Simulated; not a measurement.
# O8As2Dy2, r2SCAN: a self-consistent calculation at fixed positions

Program: an electronic-structure code (development build), plane waves with its own PAW datasets. The cell is strained, with displaced atoms. It was generated, and needn't be a real material.

## Input

Lengths are in Å, energies in eV and positions fractional. Keys for the starting density, mixing and convergence are left out.

```yaml
crystal:
  lattice:
    - [-3.564079, 3.53773, 3.203679]
    - [3.505029, -3.579433, 3.184243]
    - [3.621589, 3.636943, -3.250403]
  atoms:
    - { symbol: O, position: [0.521176, 0.349768, 0.170524] }
    - { symbol: O, position: [0.114728, 0.40726, 0.32003] }
    - { symbol: O, position: [0.148195, 0.331663, 0.836745] }
    - { symbol: O, position: [0.027143, 0.712721, 0.621787] }
    - { symbol: O, position: [0.217868, 0.930662, 0.302702] }
    - { symbol: O, position: [0.654608, 0.501889, 0.806649] }
    - { symbol: O, position: [0.626453, 0.968129, 0.693026] }
    - { symbol: O, position: [0.656387, 0.87282, 0.160877] }
    - { symbol: As, position: [0.528664, 0.52332, 0.049037] }
    - { symbol: As, position: [0.29433, 0.736672, 0.525734] }
    - { symbol: Dy, position: [0.021117, 0.032593, 0.016925] }
    - { symbol: Dy, position: [0.786519, 0.266976, 0.521379] }
kpoints:
  mp_grid: { grid: [4, 4, 4], shift: [0.5, 0.5, 0.0] }
magnetization:
  spin_polarized: false
scf:
  occupations: { method: gaussian, width: 0.1156 }
  lower_state_search: standard
hamiltonian:
  pseudopotentials: { kind: paw }
  xc: r2scan
basis:
  ecutwfc: 500
```

## Result

- Free energy: -35508.0358 eV per cell, -2959.0030 eV per atom (its zero depends on the PAW datasets)
- Energy extrapolated to zero smearing: -35507.9259 eV per cell
- Valence electrons: 118
- k-points at the start of the run: 32
- Spin: not polarised

Electrons near each atom are the smooth valence density's integral over a sphere (radii in Å: O 0.95, As 1.40, Dy 1.40). The spheres may overlap, only waves up to 11 Å⁻¹ are summed, and the values aren't ionic charges.

| Atom | Electrons |
|---|---|
| O 1 | 6.24 |
| O 2 | 5.95 |
| O 3 | 5.77 |
| O 4 | 5.72 |
| O 5 | 5.60 |
| O 6 | 5.69 |
| O 7 | 5.91 |
| O 8 | 5.81 |
| As 9 | 17.28 |
| As 10 | 16.42 |
| Dy 11 | 17.85 |
| Dy 12 | 17.81 |

Long-wave Fourier components of the smooth valence density, as its integral over the cell times exp(-iG·r), in electrons:

| h k l | d, Å | Re | Im |
|---|---|---|---|
| 0 0 1 | 5.096 | -0.01 | -2.13 |
| 1 -1 0 | 5.016 | 2.18 | 7.51 |
| 0 1 -1 | 4.801 | 4.58 | -1.00 |
| 1 0 -1 | 4.800 | 2.95 | -3.76 |
| 1 0 0 | 4.740 | 2.76 | 3.21 |
| 0 1 0 | 4.713 | -2.14 | -4.73 |
| 1 -1 1 | 3.587 | 53.2 | -10.2 |
| 1 -1 -1 | 3.562 | 56.3 | 6.31 |
| 1 1 -1 | 3.193 | 0.93 | -0.39 |
| 0 1 -2 | 2.902 | -6.62 | 1.96 |
| 1 0 -2 | 2.895 | -3.35 | -8.02 |
| 1 0 1 | 2.856 | -9.31 | 4.65 |
| 1 -2 1 | 2.853 | -6.77 | 0.81 |
| 2 -1 -1 | 2.852 | -4.30 | -1.13 |

This state isn't known to be the ground state.
